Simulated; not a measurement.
# CuI, a composed functional: a self-consistent calculation at fixed positions

Program: an electronic-structure code (development build), plane waves with its own PAW datasets. The cell matches entry 9004456 of the Crystallography Open Database, at 1.005 times its volume per atom.

## Input

Lengths are in Å, energies in eV and positions fractional. Keys for the starting density, mixing and convergence are left out.

```yaml
crystal:
  lattice:
    - [0.0, 3.036968, 3.036968]
    - [3.036968, 0.0, 3.036968]
    - [3.036968, 3.036968, 0.0]
  atoms:
    - { symbol: Cu, position: [0.0, 0.0, 0.0] }
    - { symbol: I, position: [0.25, 0.25, 0.25] }
kpoints:
  mp_grid: { grid: [3, 3, 3], shift: [0, 0, 0] }
magnetization:
  spin_polarized: false
scf:
  occupations: { method: cold, width: 0.2343 }
hamiltonian:
  pseudopotentials: { kind: paw }
  xc:
    exchange: hjs_pbesol
    correlation: pbesol
    exx: { coeff: 0.314, omega: 0.28 }
basis:
  ecutwfc: 420
```

## Result

The hybrid ran on the mesh above. Its free energy and density were then corrected to a 5×5×5 mesh, by adding the change that a PBEsol run showed between the two meshes.

- Free energy: -14066.7017 eV per cell, -7033.3509 eV per atom (its zero depends on the PAW datasets)
- Valence electrons: 36
- k-points at the start of the run: 4
- Spin: not polarised

Electrons near each atom are the smooth valence density's integral over a sphere (radii in Å: Cu 1.40, I 1.40). The spheres may overlap, only waves up to 11 Å⁻¹ are summed, and the values aren't ionic charges.

| Atom | Electrons |
|---|---|
| Cu 1 | 18.43 |
| I 2 | 15.23 |

Long-wave Fourier components of the smooth valence density, as its integral over the cell times exp(-iG·r), in electrons:

| h k l | d, Å | Re | Im |
|---|---|---|---|
| 0 0 1 | 3.507 | 15.6 | -11.4 |
| 0 1 0 | 3.507 | 15.6 | -11.4 |
| 1 0 0 | 3.507 | 15.6 | -11.4 |
| 1 1 1 | 3.507 | 15.6 | 11.4 |
| 0 1 1 | 3.037 | 4.52 | 0.00 |
| 1 0 1 | 3.037 | 4.52 | 0.00 |
| 1 1 0 | 3.037 | 4.52 | 0.00 |
| 0 1 -1 | 2.147 | 19.2 | 0.00 |
| 1 0 -1 | 2.147 | 19.2 | 0.00 |
| 1 1 2 | 2.147 | 19.2 | 0.00 |
| 1 2 1 | 2.147 | 19.2 | 0.00 |
| 1 -1 0 | 2.147 | 19.2 | 0.00 |
| 2 1 1 | 2.147 | 19.2 | 0.00 |
| 0 1 2 | 1.831 | 10.7 | 5.71 |

This state isn't known to be the ground state.
